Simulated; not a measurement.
# Mn2Fe2O6, PBE +U: a self-consistent calculation at fixed positions

Program: an electronic-structure code (development build), plane waves with its own PAW datasets. The cell is a known structure type with other elements put in, at an estimated volume. It was generated, and needn't be a real material.

## Input

Lengths are in Å, energies in eV and positions fractional. Keys for the starting density, mixing and convergence are left out.

```yaml
crystal:
  lattice:
    - [0.0, -2.78213763, 4.05895661]
    - [2.29694686, -1.56981313, -4.05895661]
    - [2.97427111, 1.56981313, 4.05895661]
  atoms:
    - { symbol: Mn, position: [0.6383, 0.3617, 0.0851], spin: 4.5 }
    - { symbol: Mn, position: [0.3617, 0.6383, 0.9149], spin: 4.5 }
    - { symbol: Fe, position: [0.8488, 0.1512, 0.4536], spin: 4.0 }
    - { symbol: Fe, position: [0.1512, 0.8488, 0.5464], spin: 4.0 }
    - { symbol: O, position: [0.04, 0.557, 0.744] }
    - { symbol: O, position: [0.443, 0.227, 0.744] }
    - { symbol: O, position: [0.773, 0.96, 0.744] }
    - { symbol: O, position: [0.96, 0.443, 0.256] }
    - { symbol: O, position: [0.557, 0.773, 0.256] }
    - { symbol: O, position: [0.227, 0.04, 0.256] }
kpoints:
  mp_grid: { grid: [5, 5, 4], shift: [0.0, 0.0, 0.0] }
magnetization:
  spin_polarized: true
scf:
  occupations: { method: tetrahedron }
hamiltonian:
  pseudopotentials: { kind: paw }
  xc: pbe
  hubbard:
    projectors: all-electron-ortho-atomic
    sites:
      - { species: Fe, l: d, u_eff: 2.66 }
      - { species: Mn, l: d, u_eff: 6.21 }
basis:
  ecutwfc: 420
```

## Result

- Free energy: -20153.5609 eV per cell, -2015.3561 eV per atom (its zero depends on the PAW datasets)
- Valence electrons: 98
- k-points at the start of the run: 51
- Spin: collinear
- Total spin moment of the cell: about 6.0 μB

Electrons near each atom are the smooth valence density's integral over a sphere (radii in Å: Mn 1.40, Fe 1.40, O 0.95). The spheres may overlap, only waves up to 11 Å⁻¹ are summed, and the values aren't ionic charges. The spin moments are the program's own, from other spheres that don't overlap.

| Atom | Electrons | Spin moment, μB |
|---|---|---|
| Mn 1 | 14.88 | 3.80 |
| Mn 2 | 14.88 | 3.80 |
| Fe 3 | 16.93 | -1.07 |
| Fe 4 | 16.93 | -1.07 |
| O 5 | 5.76 | -0.09 |
| O 6 | 5.76 | -0.09 |
| O 7 | 5.76 | -0.09 |
| O 8 | 5.76 | -0.09 |
| O 9 | 5.76 | -0.09 |
| O 10 | 5.76 | -0.09 |

Long-wave Fourier components of the smooth valence density, as the integral over the cell of the density times exp(-iG·r), in electrons:

| h k l | d, Å | Re | Im |
|---|---|---|---|
| 0 0 1 | 4.440 | -5.63 | 0.00 |
| 1 0 0 | 4.059 | 1.52 | 0.00 |
| 1 -1 1 | 4.059 | 1.53 | 0.00 |
| 0 1 0 | 4.059 | 1.52 | 0.00 |
| 1 0 1 | 3.590 | -15.6 | 0.00 |
| 0 1 -1 | 3.590 | -15.6 | 0.00 |
| 1 -1 0 | 3.590 | -15.6 | 0.00 |
| 1 0 -1 | 2.624 | -31.2 | 0.00 |
| 1 -1 2 | 2.624 | -31.2 | 0.00 |
| 0 1 1 | 2.624 | -31.2 | 0.00 |
| 1 1 0 | 2.461 | 27.1 | 0.00 |
| 2 -1 1 | 2.461 | 27.1 | 0.00 |
| 1 -2 1 | 2.461 | 27.1 | 0.00 |
| 1 0 2 | 2.259 | 5.77 | 0.00 |

This state isn't known to be the ground state.
